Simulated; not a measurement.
# CdN2Br2, CAM-B3LYP: a self-consistent calculation at fixed positions

Program: an electronic-structure code (development build), plane waves with its own PAW datasets. The cell is a known structure type with other elements put in, at an estimated volume. It was generated, and needn't be a real material.

## Input

Lengths are in Å, energies in eV and positions fractional. Keys for the starting density, mixing and convergence are left out.

```yaml
crystal:
  lattice:
    - [4.184462, 4.241133, 0.0]
    - [4.184462, -4.241133, 0.0]
    - [0.0, 0.0, -4.05172]
  atoms:
    - { symbol: Cd, position: [0.0, 0.0, 0.0] }
    - { symbol: "N", position: [0.25, 0.75, 0.0] }
    - { symbol: "N", position: [0.75, 0.25, 0.0] }
    - { symbol: Br, position: [0.226, 0.226, 0.5] }
    - { symbol: Br, position: [0.774, 0.774, 0.5] }
kpoints:
  mp_grid: { grid: [2, 2, 3], shift: [0, 0, 0] }
magnetization:
  spin_polarized: false
scf:
  occupations: { method: gaussian, width: 0.0106 }
hamiltonian:
  pseudopotentials: { kind: paw }
  xc: cam_b3lyp
basis:
  ecutwfc: 420
```

## Result

The hybrid ran on the mesh above. Its free energy and density were then corrected to a 3×3×5 mesh, by adding the change that a BLYP run showed between the two meshes.

- Free energy: -14623.1527 eV per cell, -2924.6305 eV per atom (its zero depends on the PAW datasets)
- Valence electrons: 44
- k-points at the start of the run: 6
- Spin: not polarised

Electrons near each atom are the smooth valence density's integral over a sphere (radii in Å: Cd 1.40, N 1.02, Br 1.40). The spheres may overlap, only waves up to 11 Å⁻¹ are summed, and the values aren't ionic charges.

| Atom | Electrons |
|---|---|
| Cd 1 | 18.88 |
| N 2 | 4.11 |
| N 3 | 4.11 |
| Br 4 | 5.98 |
| Br 5 | 5.98 |

Long-wave Fourier components of the smooth valence density, as its integral over the cell times exp(-iG·r), in electrons:

| h k l | d, Å | Re | Im |
|---|---|---|---|
| 0 1 0 | 5.957 | 19.3 | 0.00 |
| 1 0 0 | 5.957 | 19.3 | 0.00 |
| 1 -1 0 | 4.241 | 17.4 | 0.00 |
| 1 1 0 | 4.184 | 15.0 | 0.00 |
| 0 0 1 | 4.052 | 15.1 | 0.00 |
| 0 1 1 | 3.350 | 13.2 | 0.00 |
| 0 1 -1 | 3.350 | 13.2 | 0.00 |
| 1 0 1 | 3.350 | 13.2 | 0.00 |
| 1 0 -1 | 3.350 | 13.2 | 0.00 |
| 0 2 0 | 2.979 | 2.20 | 0.00 |
| 2 0 0 | 2.979 | 2.20 | 0.00 |
| 1 -1 1 | 2.930 | 1.54 | 0.00 |
| 1 -1 -1 | 2.930 | 1.54 | 0.00 |
| 1 1 1 | 2.911 | 24.6 | 0.00 |

This state isn't known to be the ground state.
